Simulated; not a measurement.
# Ni4Mn2Sb2, PBE: a self-consistent calculation at fixed positions

Program: an electronic-structure code (development build), plane waves with its own PAW datasets. The cell is strained, with displaced atoms. It was generated, and needn't be a real material.

## Input

Lengths are in Å, energies in eV and positions fractional. Keys for the starting density, mixing and convergence are left out.

```yaml
crystal:
  lattice:
    - [-2.92222, 0.00548, 2.982636]
    - [2.944507, 0.010826, 3.004923]
    - [0.005346, 5.985633, 0.016306]
  atoms:
    - { symbol: Ni, position: [0.017666, 0.47028, 0.23863] }
    - { symbol: Ni, position: [0.495156, 0.01956, 0.746295] }
    - { symbol: Ni, position: [0.991728, 0.510424, 0.757371] }
    - { symbol: Ni, position: [0.453575, 0.002159, 0.255366] }
    - { symbol: Mn, position: [0.992809, 0.999622, 0.519084] }
    - { symbol: Mn, position: [0.513831, 0.48745, 0.000367] }
    - { symbol: Sb, position: [0.008391, 0.002283, 0.986454] }
    - { symbol: Sb, position: [0.481624, 0.537962, 0.518684] }
kpoints:
  mp_grid: { grid: [4, 4, 3], shift: [0.5, 0.0, 0.0] }
magnetization:
  spin_polarized: false
scf:
  occupations: { method: gaussian, width: 0.03 }
  lower_state_search: "off"
hamiltonian:
  pseudopotentials: { kind: paw }
  xc: pbe
basis:
  ecutwfc: 420
```

## Result

- Free energy: -44123.1071 eV per cell, -5515.3884 eV per atom (its zero depends on the PAW datasets)
- Energy extrapolated to zero smearing: -44123.1038 eV per cell
- Valence electrons: 132
- k-points at the start of the run: 24
- Spin: not polarised

Electrons near each atom are the smooth valence density's integral over a sphere (radii in Å: Ni 1.38, Mn 1.40, Sb 1.40). The spheres may overlap, only waves up to 11 Å⁻¹ are summed, and the values aren't ionic charges.

| Atom | Electrons |
|---|---|
| Ni 1 | 17.89 |
| Ni 2 | 18.15 |
| Ni 3 | 18.14 |
| Ni 4 | 17.92 |
| Mn 5 | 14.70 |
| Mn 6 | 14.70 |
| Sb 7 | 13.51 |
| Sb 8 | 13.46 |

Long-wave Fourier components of the smooth valence density, as the integral over the cell of the density times exp(-iG·r), in electrons:

| h k l | d, Å | Re | Im |
|---|---|---|---|
| 0 0 1 | 5.986 | 1.15 | 4.21 |
| 0 1 0 | 4.206 | 0.54 | -2.45 |
| 1 0 0 | 4.175 | 0.64 | -6.08 |
| 0 1 1 | 3.450 | -8.01 | -2.74 |
| 0 1 -1 | 3.433 | -3.36 | -4.23 |
| 1 0 1 | 3.428 | -6.41 | 1.71 |
| 1 0 -1 | 3.420 | 5.49 | 0.61 |
| 1 1 0 | 2.994 | -15.5 | -4.63 |
| 0 0 2 | 2.993 | -16.5 | -3.52 |
| 1 -1 0 | 2.933 | -15.3 | -2.35 |
| 1 1 1 | 2.683 | -6.45 | 2.18 |
| 1 1 -1 | 2.672 | 5.13 | -2.29 |
| 1 -1 -1 | 2.636 | -3.31 | -6.35 |
| 1 -1 1 | 2.632 | 2.71 | -2.92 |

This state isn't known to be the ground state. Spin polarisation was switched off, and a magnetic state may lie much lower.
